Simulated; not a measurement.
# SnSb, RPBE with spin-orbit coupling: a self-consistent calculation at fixed positions

Program: an electronic-structure code (development build), plane waves with its own PAW datasets. The cell is a known structure type with other elements put in, at an estimated volume. It was generated, and needn't be a real material.

## Input

Lengths are in Å, energies in eV and positions fractional. Keys for the starting density, mixing and convergence are left out.

```yaml
crystal:
  lattice:
    - [0.0, 3.020246, 3.020246]
    - [3.020246, 0.0, 3.020246]
    - [3.020246, 3.020246, 0.0]
  atoms:
    - { symbol: Sn, position: [0.0, 0.0, 0.0] }
    - { symbol: Sb, position: [0.5, 0.5, 0.5] }
kpoints:
  mp_grid: { grid: [5, 5, 5], shift: [0.0, 0.0, 0.0] }
magnetization:
  noncollinear: true
  spin_orbit: true
scf:
  occupations: { method: fermi_dirac }
hamiltonian:
  pseudopotentials: { kind: paw_fr }
  xc: rpbe
basis:
  ecutwfc: 420
```

## Result

- Free energy: -12530.3756 eV per cell, -6265.1878 eV per atom (its zero depends on the PAW datasets)
- Energy extrapolated to zero smearing: -12530.3583 eV per cell
- Valence electrons: 29
- k-points at the start of the run: 10
- Spin: spinor wavefunctions, with every site's spin moment under 0.01 μB

Electrons near each atom are the smooth valence density's integral over a sphere (radii in Å: Sn 1.40, Sb 1.40). The spheres may overlap, only waves up to 11 Å⁻¹ are summed, and the values aren't ionic charges.

| Atom | Electrons |
|---|---|
| Sn 1 | 12.19 |
| Sb 2 | 13.12 |

Long-wave Fourier components of the smooth valence density, as its integral over the cell times exp(-iG·r), in electrons:

| h k l | d, Å | Re | Im |
|---|---|---|---|
| 1 1 1 | 3.487 | -0.81 | 0.00 |
| 0 1 0 | 3.487 | -0.81 | 0.00 |
| 1 0 0 | 3.487 | -0.81 | 0.00 |
| 0 0 1 | 3.487 | -0.81 | 0.00 |
| 0 1 1 | 3.020 | 17.1 | 0.00 |
| 1 0 1 | 3.020 | 17.1 | 0.00 |
| 1 1 0 | 3.020 | 17.1 | 0.00 |
| 1 1 2 | 2.136 | 12.0 | 0.00 |
| 1 2 1 | 2.136 | 12.0 | 0.00 |
| 1 -1 0 | 2.136 | 12.0 | 0.00 |
| 2 1 1 | 2.136 | 12.0 | 0.00 |
| 0 1 -1 | 2.136 | 12.0 | 0.00 |
| 1 0 -1 | 2.136 | 12.0 | 0.00 |
| 1 2 2 | 1.821 | -0.61 | 0.00 |

This state isn't known to be the ground state.
